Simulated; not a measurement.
# S8Y4K2Cu2, PBE: a self-consistent calculation at fixed positions

Program: an electronic-structure code (development build), plane waves with its own PAW datasets. The cell is strained, with displaced atoms. It was generated, and needn't be a real material.

## Input

Lengths are in Å, energies in eV and positions fractional. Keys for the starting density, mixing and convergence are left out.

```yaml
crystal:
  lattice:
    - [3.878804, 0.033797, -0.035937]
    - [1.882275, -6.596429, 0.013401]
    - [0.12443, 0.064258, -13.616658]
  atoms:
    - { symbol: S, position: [0.278837, 0.48426, 0.395643] }
    - { symbol: S, position: [0.728863, 0.49107, 0.872116] }
    - { symbol: S, position: [0.698967, 0.543763, 0.599195] }
    - { symbol: S, position: [0.26935, 0.467315, 0.088422] }
    - { symbol: "Y", position: [0.383673, 0.264047, 0.941018] }
    - { symbol: "Y", position: [0.585925, 0.725333, 0.440555] }
    - { symbol: "Y", position: [0.667603, 0.741476, 0.060665] }
    - { symbol: "Y", position: [0.326246, 0.251994, 0.573947] }
    - { symbol: S, position: [0.008437, 0.993773, 0.010585] }
    - { symbol: S, position: [0.992537, 0.00163, 0.495878] }
    - { symbol: K, position: [0.108178, 0.806047, 0.743494] }
    - { symbol: K, position: [0.886681, 0.215256, 0.246198] }
    - { symbol: S, position: [0.457272, 0.14913, 0.738877] }
    - { symbol: S, position: [0.604248, 0.847887, 0.250687] }
    - { symbol: Cu, position: [0.812965, 0.310393, 0.744228] }
    - { symbol: Cu, position: [0.162354, 0.673018, 0.253885] }
kpoints:
  mp_grid: { grid: [5, 3, 2], shift: [0.5, 0.5, 0.0] }
magnetization:
  spin_polarized: false
scf:
  occupations: { method: fermi_dirac }
  lower_state_search: "off"
hamiltonian:
  pseudopotentials: { kind: paw }
  xc: pbe
basis:
  ecutwfc: 420
```

## Result

- Free energy: -38961.0740 eV per cell, -2435.0671 eV per atom (its zero depends on the PAW datasets)
- Energy extrapolated to zero smearing: -38961.0728 eV per cell
- Valence electrons: 148
- k-points at the start of the run: 16
- Spin: not polarised

Electrons near each atom are the smooth valence density's integral over a sphere (radii in Å: S 1.32, Y 1.40, K 1.40, Cu 1.40). The spheres may overlap, only waves up to 11 Å⁻¹ are summed, and the values aren't ionic charges.

| Atom | Electrons |
|---|---|
| S 1 | 5.56 |
| S 2 | 5.61 |
| S 3 | 5.49 |
| S 4 | 5.54 |
| Y 5 | 9.05 |
| Y 6 | 9.12 |
| Y 7 | 8.93 |
| Y 8 | 9.02 |
| S 9 | 5.46 |
| S 10 | 5.42 |
| K 11 | 7.87 |
| K 12 | 7.85 |
| S 13 | 5.84 |
| S 14 | 5.55 |
| Cu 15 | 19.25 |
| Cu 16 | 18.79 |

Long-wave Fourier components of the smooth valence density, as the integral over the cell of the density times exp(-iG·r), in electrons:

| h k l | d, Å | Re | Im |
|---|---|---|---|
| 0 0 1 | 13.614 | -1.77 | 1.16 |
| 0 0 2 | 6.807 | -20.5 | -3.15 |
| 0 1 0 | 6.612 | -17.4 | -1.37 |
| 0 1 -1 | 5.970 | -37.1 | -3.54 |
| 0 1 1 | 5.926 | 38.1 | -0.02 |
| 0 1 -2 | 4.765 | 9.79 | 4.42 |
| 0 1 2 | 4.721 | 5.79 | -0.89 |
| 0 0 3 | 4.538 | 5.44 | -1.75 |
| 0 1 -3 | 3.758 | 0.92 | 0.18 |
| 1 0 0 | 3.739 | 5.15 | 1.20 |
| 0 1 3 | 3.726 | -0.94 | -2.97 |
| 1 1 0 | 3.704 | 13.7 | 2.10 |
| 1 0 1 | 3.624 | -17.4 | -0.84 |
| 1 1 1 | 3.588 | 14.6 | 7.88 |

This state isn't known to be the ground state.
